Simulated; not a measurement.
# Ho2H6, PBE: a self-consistent calculation at fixed positions

Program: an electronic-structure code (development build), plane waves with its own PAW datasets. The cell is a known structure type with other elements put in, then strained and with its atoms displaced. It was generated, and needn't be a real material.

## Input

Lengths are in Å, energies in eV and positions fractional. Keys for the starting density, mixing and convergence are left out.

```yaml
crystal:
  lattice:
    - [5.253982, -0.023019, -0.002404]
    - [-0.017869, 4.023428, -0.074486]
    - [-0.001904, -0.076016, 4.212223]
  atoms:
    - { symbol: Ho, position: [0.993409, 0.019716, 0.681833] }
    - { symbol: Ho, position: [0.483821, 0.483938, 0.29959] }
    - { symbol: H, position: [0.988035, 0.537518, 0.357631] }
    - { symbol: H, position: [0.496417, 0.971972, 0.652755] }
    - { symbol: H, position: [0.246156, 0.996693, 0.137042] }
    - { symbol: H, position: [0.755487, 0.005839, 0.173393] }
    - { symbol: H, position: [0.742449, 0.502409, 0.840414] }
    - { symbol: H, position: [0.246104, 0.494174, 0.825181] }
kpoints:
  mp_grid: { grid: [4, 5, 4], shift: [0.0, 0.0, 0.0] }
magnetization:
  spin_polarized: false
scf:
  occupations: { method: fermi_dirac }
  lower_state_search: "off"
hamiltonian:
  pseudopotentials: { kind: paw }
  xc: pbe
basis:
  ecutwfc: 420
```

## Result

- Free energy: -22731.4733 eV per cell, -2841.4342 eV per atom (its zero depends on the PAW datasets)
- Energy extrapolated to zero smearing: -22730.8161 eV per cell
- Valence electrons: 48
- k-points at the start of the run: 42
- Spin: not polarised

Electrons near each atom are the smooth valence density's integral over a sphere (radii in Å: Ho 1.40, H 0.66). The spheres may overlap, only waves up to 11 Å⁻¹ are summed, and the values aren't ionic charges.

| Atom | Electrons |
|---|---|
| Ho 1 | 18.78 |
| Ho 2 | 18.77 |
| H 3 | 0.59 |
| H 4 | 0.58 |
| H 5 | 0.61 |
| H 6 | 0.61 |
| H 7 | 0.60 |
| H 8 | 0.61 |

Long-wave Fourier components of the smooth valence density, as the integral over the cell of the density times exp(-iG·r), in electrons:

| h k l | d, Å | Re | Im |
|---|---|---|---|
| 1 0 0 | 5.254 | 0.12 | -1.01 |
| 0 0 1 | 4.210 | -10.9 | -0.58 |
| 0 1 0 | 4.021 | -0.03 | -3.28 |
| 1 0 -1 | 3.287 | 0.12 | -25.2 |
| 1 0 1 | 3.284 | -3.33 | 25.4 |
| 1 -1 0 | 3.207 | 26.6 | 2.22 |
| 1 1 0 | 3.180 | 26.3 | 1.64 |
| 0 1 -1 | 2.962 | -1.58 | -22.5 |
| 0 1 1 | 2.856 | -1.04 | 23.7 |
| 2 0 0 | 2.627 | 23.0 | 3.54 |
| 1 -1 1 | 2.587 | -9.92 | -1.60 |
| 1 1 -1 | 2.574 | -11.3 | -0.10 |
| 1 -1 -1 | 2.517 | -5.80 | -0.29 |
| 1 1 1 | 2.502 | -4.31 | -0.90 |

This state isn't known to be the ground state. Spin polarisation was switched off, and a magnetic state may lie much lower.
